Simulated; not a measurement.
# Sb2Au2Eu2, a composed functional: a self-consistent calculation at fixed positions

Program: an electronic-structure code (development build), plane waves with its own PAW datasets. The cell is strained, with displaced atoms. It was generated, and needn't be a real material.

## Input

Lengths are in Å, energies in eV and positions fractional. Keys for the starting density, mixing and convergence are left out.

```yaml
crystal:
  lattice:
    - [2.315617, 3.887835, 0.05449]
    - [-2.267603, 3.860114, 0.028435]
    - [0.047355, 0.087016, 8.402322]
  atoms:
    - { symbol: Sb, position: [0.388412, 0.322394, 0.250553] }
    - { symbol: Sb, position: [0.658799, 0.607427, 0.735079] }
    - { symbol: Au, position: [0.322605, 0.313121, 0.787926] }
    - { symbol: Au, position: [0.645317, 0.708957, 0.255819] }
    - { symbol: Eu, position: [0.972897, 0.047774, 0.988286] }
    - { symbol: Eu, position: [0.014371, 0.988621, 0.466488] }
kpoints:
  mp_grid: { grid: [5, 5, 2], shift: [0.5, 0.5, 0.0] }
magnetization:
  spin_polarized: false
scf:
  occupations: { method: cold, width: 0.2215 }
  lower_state_search: "off"
hamiltonian:
  pseudopotentials: { kind: paw }
  xc: { exchange: { rpw86: 0.88, slater: 0.12 }, correlation: pbe }
basis:
  ecutwfc: 420
```

## Result

- Free energy: -56923.3411 eV per cell, -9487.2235 eV per atom (its zero depends on the PAW datasets)
- Energy extrapolated to zero smearing: -56923.3154 eV per cell
- Valence electrons: 102
- k-points at the start of the run: 26
- Spin: not polarised

Electrons near each atom are the smooth valence density's integral over a sphere (radii in Å: Sb 1.40, Au 1.40, Eu 1.40). The spheres may overlap, only waves up to 11 Å⁻¹ are summed, and the values aren't ionic charges.

| Atom | Electrons |
|---|---|
| Sb 1 | 13.51 |
| Sb 2 | 13.36 |
| Au 3 | 18.06 |
| Au 4 | 18.14 |
| Eu 5 | 14.78 |
| Eu 6 | 14.77 |

Long-wave Fourier components of the smooth valence density, as its integral over the cell times exp(-iG·r), in electrons:

| h k l | d, Å | Re | Im |
|---|---|---|---|
| 0 0 1 | 8.400 | 2.51 | -2.64 |
| 0 0 2 | 4.200 | -26.4 | 12.7 |
| 1 0 0 | 3.965 | -5.74 | 1.54 |
| 0 1 0 | 3.924 | 0.70 | -5.01 |
| 1 1 0 | 3.873 | 1.67 | -2.55 |
| 1 0 1 | 3.614 | 6.48 | 2.05 |
| 1 0 -1 | 3.558 | -7.29 | -4.37 |
| 0 1 1 | 3.556 | 9.33 | -14.6 |
| 0 1 -1 | 3.553 | -10.5 | -1.43 |
| 1 1 1 | 3.546 | -1.93 | 1.99 |
| 1 1 -1 | 3.490 | -1.13 | 2.93 |
| 1 0 2 | 2.913 | 45.8 | 2.58 |
| 1 1 2 | 2.878 | 29.2 | 1.48 |
| 0 1 2 | 2.869 | 39.2 | 2.79 |

This state isn't known to be the ground state.
